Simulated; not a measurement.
# SmCdGe2YbRh2, PBE: a self-consistent calculation at fixed positions

Program: an electronic-structure code (development build), plane waves with its own PAW datasets. The cell is a stack of two films. It was generated, and needn't be a real material.

## Input

Lengths are in Å, energies in eV and positions fractional. Keys for the starting density, mixing and convergence are left out.

```yaml
crystal:
  lattice:
    - [4.000896, 0.014856, 0.034781]
    - [0.014856, 3.897596, 0.045833]
    - [0.085167, 0.112229, 9.59803]
  atoms:
    - { symbol: Sm, position: [0.88948, 0.664863, 0.093931] }
    - { symbol: Cd, position: [0.384063, 0.164363, 0.273899] }
    - { symbol: Ge, position: [0.245295, 0.041588, 0.881038] }
    - { symbol: Ge, position: [0.225728, 0.049843, 0.604077] }
    - { symbol: Yb, position: [0.749459, 0.555534, 0.746126] }
    - { symbol: Rh, position: [0.245457, 0.55233, 0.465874] }
    - { symbol: Rh, position: [0.746191, 0.051421, 0.468223] }
kpoints:
  mp_grid: { grid: [5, 5, 2], shift: [0.5, 0.0, 0.0] }
magnetization:
  spin_polarized: false
scf:
  occupations: { method: fermi_dirac }
  lower_state_search: "off"
hamiltonian:
  pseudopotentials: { kind: paw }
  xc: pbe
basis:
  ecutwfc: 420
```

## Result

- Free energy: -51687.0291 eV per cell, -7383.8613 eV per atom (its zero depends on the PAW datasets)
- Energy extrapolated to zero smearing: -51686.5280 eV per cell
- Valence electrons: 122
- k-points at the start of the run: 26
- Spin: not polarised

Electrons near each atom are the smooth valence density's integral over a sphere (radii in Å: Sm 1.40, Cd 1.40, Ge 1.40, Yb 1.40, Rh 1.40). The spheres may overlap, only waves up to 11 Å⁻¹ are summed, and the values aren't ionic charges.

| Atom | Electrons |
|---|---|
| Sm 1 | 13.65 |
| Cd 2 | 19.05 |
| Ge 3 | 12.92 |
| Ge 4 | 13.57 |
| Yb 5 | 22.06 |
| Rh 6 | 16.45 |
| Rh 7 | 16.44 |

Long-wave Fourier components of the smooth valence density, as its integral over the cell times exp(-iG·r), in electrons:

| h k l | d, Å | Re | Im |
|---|---|---|---|
| 0 0 1 | 9.595 | -23.6 | 6.32 |
| 0 0 2 | 4.798 | -1.84 | 4.61 |
| 1 0 0 | 4.000 | -1.36 | -6.73 |
| 0 1 0 | 3.897 | 6.09 | -3.92 |
| 1 0 1 | 3.715 | -3.80 | 14.9 |
| 1 0 -1 | 3.670 | 18.1 | -1.08 |
| 0 1 1 | 3.640 | -15.6 | 1.18 |
| 0 1 -1 | 3.581 | 4.76 | 17.8 |
| 0 0 3 | 3.198 | -15.3 | -9.18 |
| 1 0 2 | 3.099 | 22.4 | -19.4 |
| 0 1 2 | 3.060 | 20.7 | 14.6 |
| 1 0 -2 | 3.046 | 3.46 | 1.42 |
| 0 1 -2 | 2.991 | 0.39 | 0.31 |
| 1 1 0 | 2.801 | -22.8 | -7.09 |

This state isn't known to be the ground state.
